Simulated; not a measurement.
# B2Fe4, r2SCAN: a self-consistent calculation at fixed positions

Program: an electronic-structure code (development build), plane waves with its own PAW datasets. The cell matches entry 1511153 of the Crystallography Open Database, at 0.996 times its volume per atom.

## Input

Lengths are in Å, energies in eV and positions fractional. Keys for the starting density, mixing and convergence are left out.

```yaml
crystal:
  lattice:
    - [-2.55099161, 2.55099161, 2.12158218]
    - [2.55099161, -2.55099161, 2.12158218]
    - [2.55099161, 2.55099161, -2.12158218]
  atoms:
    - { symbol: B, position: [0.25, 0.25, 0.0] }
    - { symbol: B, position: [0.75, 0.75, 0.0] }
    - { symbol: Fe, position: [0.6661, 0.1661, 0.8322] }
    - { symbol: Fe, position: [0.1661, 0.3339, 0.5] }
    - { symbol: Fe, position: [0.3339, 0.8339, 0.1678] }
    - { symbol: Fe, position: [0.8339, 0.6661, 0.5] }
kpoints:
  mp_grid: { grid: [6, 6, 5], shift: [0.0, 0.0, 0.0] }
magnetization:
  spin_polarized: false
scf:
  occupations: { method: fermi_dirac }
  lower_state_search: "off"
hamiltonian:
  pseudopotentials: { kind: paw }
  xc: r2scan
basis:
  ecutwfc: 500
```

## Result

- Free energy: -18255.4084 eV per cell, -3042.5681 eV per atom (its zero depends on the PAW datasets)
- Energy extrapolated to zero smearing: -18255.2273 eV per cell
- Valence electrons: 70
- k-points at the start of the run: 55
- Spin: not polarised

Electrons near each atom are the smooth valence density's integral over a sphere (radii in Å: B 1.15, Fe 1.40). The spheres may overlap, only waves up to 11 Å⁻¹ are summed, and the values aren't ionic charges.

| Atom | Electrons |
|---|---|
| B 1 | 3.12 |
| B 2 | 3.12 |
| Fe 3 | 16.34 |
| Fe 4 | 16.34 |
| Fe 5 | 16.34 |
| Fe 6 | 16.34 |

Long-wave Fourier components of the smooth valence density, as its integral over the cell times exp(-iG·r), in electrons:

| h k l | d, Å | Re | Im |
|---|---|---|---|
| 0 0 1 | 3.608 | -9.28 | 0.00 |
| 1 -1 0 | 3.608 | -9.28 | 0.00 |
| 1 -1 1 | 2.551 | -18.4 | 0.00 |
| 1 -1 -1 | 2.551 | -18.4 | 0.00 |
| 1 1 -1 | 2.122 | 34.1 | 0.00 |
| 0 1 1 | 2.010 | 25.2 | 0.00 |
| 0 1 -2 | 2.010 | -25.2 | 0.00 |
| 1 0 1 | 2.010 | -25.2 | 0.00 |
| 1 0 -2 | 2.010 | 25.2 | 0.00 |
| 1 -2 0 | 2.010 | -25.2 | 0.00 |
| 1 -2 1 | 2.010 | 25.2 | 0.00 |
| 2 -1 0 | 2.010 | 25.2 | 0.00 |
| 2 -1 -1 | 2.010 | -25.2 | 0.00 |
| 0 2 -1 | 1.829 | -8.31 | 0.00 |

This state isn't known to be the ground state.
